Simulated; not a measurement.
# Br2Cl4K2Pd, a composed functional: a self-consistent calculation at fixed positions

Program: an electronic-structure code (development build), plane waves with its own PAW datasets. The cell is a known structure type with other elements put in, then strained and with its atoms displaced. It was generated, and needn't be a real material.

## Input

Lengths are in Å, energies in eV and positions fractional. Keys for the starting density, mixing and convergence are left out.

```yaml
crystal:
  lattice:
    - [-4.050036, 4.056288, 4.448857]
    - [4.053949, -4.027903, 4.426684]
    - [4.02503, 4.002897, -4.423138]
  atoms:
    - { symbol: Br, position: [0.339603, 0.336107, 0.988638] }
    - { symbol: Br, position: [0.650112, 0.646437, 0.98056] }
    - { symbol: Cl, position: [0.198628, 0.199882, 0.396989] }
    - { symbol: Cl, position: [0.19828, 0.79405, 0.990845] }
    - { symbol: Cl, position: [0.79911, 0.801957, 0.602991] }
    - { symbol: Cl, position: [0.814642, 0.204636, 0.011276] }
    - { symbol: K, position: [0.753723, 0.249585, 0.503815] }
    - { symbol: K, position: [0.260472, 0.753274, 0.506554] }
    - { symbol: Pd, position: [0.007513, 0.003491, 0.003857] }
kpoints:
  mp_grid: { grid: [2, 2, 2], shift: [0, 0, 0] }
magnetization:
  spin_polarized: false
scf:
  occupations: { method: fermi_dirac, width: 0.0126 }
hamiltonian:
  pseudopotentials: { kind: paw }
  xc:
    exchange: hjs_pbesol
    correlation: pbesol
    exx: { coeff: 0.223, omega: 0.216 }
basis:
  ecutwfc: 420
```

## Result

The hybrid ran on the mesh above. Its free energy and density were then corrected to a 3×3×3 mesh, by adding the change that a PBEsol run showed between the two meshes.

- Free energy: -19744.0489 eV per cell, -2193.7832 eV per atom (its zero depends on the PAW datasets)
- Valence electrons: 78
- k-points at the start of the run: 8
- Spin: not polarised

Electrons near each atom are the smooth valence density's integral over a sphere (radii in Å: Br 1.40, Cl 1.28, K 1.40, Pd 1.40). The spheres may overlap, only waves up to 11 Å⁻¹ are summed, and the values aren't ionic charges.

| Atom | Electrons |
|---|---|
| Br 1 | 5.83 |
| Br 2 | 5.83 |
| Cl 3 | 6.26 |
| Cl 4 | 6.23 |
| Cl 5 | 6.23 |
| Cl 6 | 6.25 |
| K 7 | 7.76 |
| K 8 | 7.76 |
| Pd 9 | 17.51 |

Long-wave Fourier components of the smooth valence density, as its integral over the cell times exp(-iG·r), in electrons:

| h k l | d, Å | Re | Im |
|---|---|---|---|
| 1 0 0 | 5.985 | 17.2 | -1.08 |
| 0 1 0 | 5.977 | 16.8 | -0.69 |
| 1 0 -1 | 5.972 | 17.4 | -0.07 |
| 0 1 -1 | 5.947 | 17.6 | 0.32 |
| 1 -1 0 | 5.723 | 14.5 | 0.45 |
| 0 0 1 | 5.688 | 14.4 | 1.07 |
| 1 1 -1 | 4.438 | 18.2 | -0.64 |
| 1 -1 -1 | 4.039 | 18.7 | -0.83 |
| 1 -1 1 | 4.029 | 19.3 | -0.64 |
| 2 0 -1 | 3.514 | 23.1 | -0.85 |
| 1 1 0 | 3.508 | 23.0 | -2.06 |
| 0 2 -1 | 3.500 | 22.9 | -0.33 |
| 1 1 -2 | 3.490 | 22.8 | -0.01 |
| 2 -1 -1 | 3.354 | 4.69 | 0.30 |

This state isn't known to be the ground state.
